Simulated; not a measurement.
# Pd4Hg2La4, PBE: a self-consistent calculation at fixed positions

Program: an electronic-structure code (development build), plane waves with its own PAW datasets. The cell is a known structure type with other elements put in, then strained and with its atoms displaced. It was generated, and needn't be a real material.

## Input

Lengths are in Å, energies in eV and positions fractional. Keys for the starting density, mixing and convergence are left out.

```yaml
crystal:
  lattice:
    - [7.714882, -0.128348, 0.001847]
    - [-0.128348, 7.796406, 0.133095]
    - [0.000914, 0.065847, 3.995905]
  atoms:
    - { symbol: Pd, position: [0.370597, 0.892194, 0.040995] }
    - { symbol: Pd, position: [0.113037, 0.403885, 0.915491] }
    - { symbol: Pd, position: [0.623944, 0.118842, 0.942601] }
    - { symbol: Pd, position: [0.882117, 0.603366, 0.921647] }
    - { symbol: Hg, position: [0.024838, 0.023984, 0.955723] }
    - { symbol: Hg, position: [0.515135, 0.447775, 0.020813] }
    - { symbol: La, position: [0.167114, 0.667762, 0.413877] }
    - { symbol: La, position: [0.298578, 0.183014, 0.499505] }
    - { symbol: La, position: [0.843347, 0.282706, 0.543422] }
    - { symbol: La, position: [0.678734, 0.839013, 0.555411] }
kpoints:
  mp_grid: { grid: [3, 3, 5], shift: [0.5, 0.5, 0.5] }
magnetization:
  spin_polarized: false
scf:
  occupations: { method: fermi_dirac }
  lower_state_search: "off"
hamiltonian:
  pseudopotentials: { kind: paw }
  xc: pbe
basis:
  ecutwfc: 420
```

## Result

- Free energy: -80524.2180 eV per cell, -8052.4218 eV per atom (its zero depends on the PAW datasets)
- Energy extrapolated to zero smearing: -80524.1114 eV per cell
- Valence electrons: 156
- k-points at the start of the run: 23
- Spin: not polarised

Electrons near each atom are the smooth valence density's integral over a sphere (radii in Å: Pd 1.40, Hg 1.40, La 1.40). The spheres may overlap, only waves up to 11 Å⁻¹ are summed, and the values aren't ionic charges.

| Atom | Electrons |
|---|---|
| Pd 1 | 17.40 |
| Pd 2 | 17.60 |
| Pd 3 | 17.52 |
| Pd 4 | 17.46 |
| Hg 5 | 18.72 |
| Hg 6 | 18.60 |
| La 7 | 8.32 |
| La 8 | 8.30 |
| La 9 | 8.42 |
| La 10 | 8.26 |

Long-wave Fourier components of the smooth valence density, as its integral over the cell times exp(-iG·r), in electrons:

| h k l | d, Å | Re | Im |
|---|---|---|---|
| 0 1 0 | 7.790 | 1.22 | -10.6 |
| 1 0 0 | 7.712 | 4.43 | -1.94 |
| 1 -1 0 | 5.574 | -10.3 | -4.76 |
| 1 1 0 | 5.392 | -6.10 | 0.15 |
| 0 0 1 | 3.994 | 58.3 | 17.9 |
| 0 2 0 | 3.895 | 24.2 | 2.22 |
| 2 0 0 | 3.856 | 18.1 | -8.08 |
| 0 1 1 | 3.604 | 6.60 | -6.78 |
| 1 0 1 | 3.549 | -12.0 | 12.3 |
| 1 0 -1 | 3.545 | 7.65 | -13.8 |
| 1 -2 0 | 3.524 | -16.4 | 10.8 |
| 0 1 -1 | 3.507 | -8.31 | -2.60 |
| 2 -1 0 | 3.502 | 14.7 | 5.97 |
| 1 2 0 | 3.431 | 23.8 | -17.2 |

This state isn't known to be the ground state.
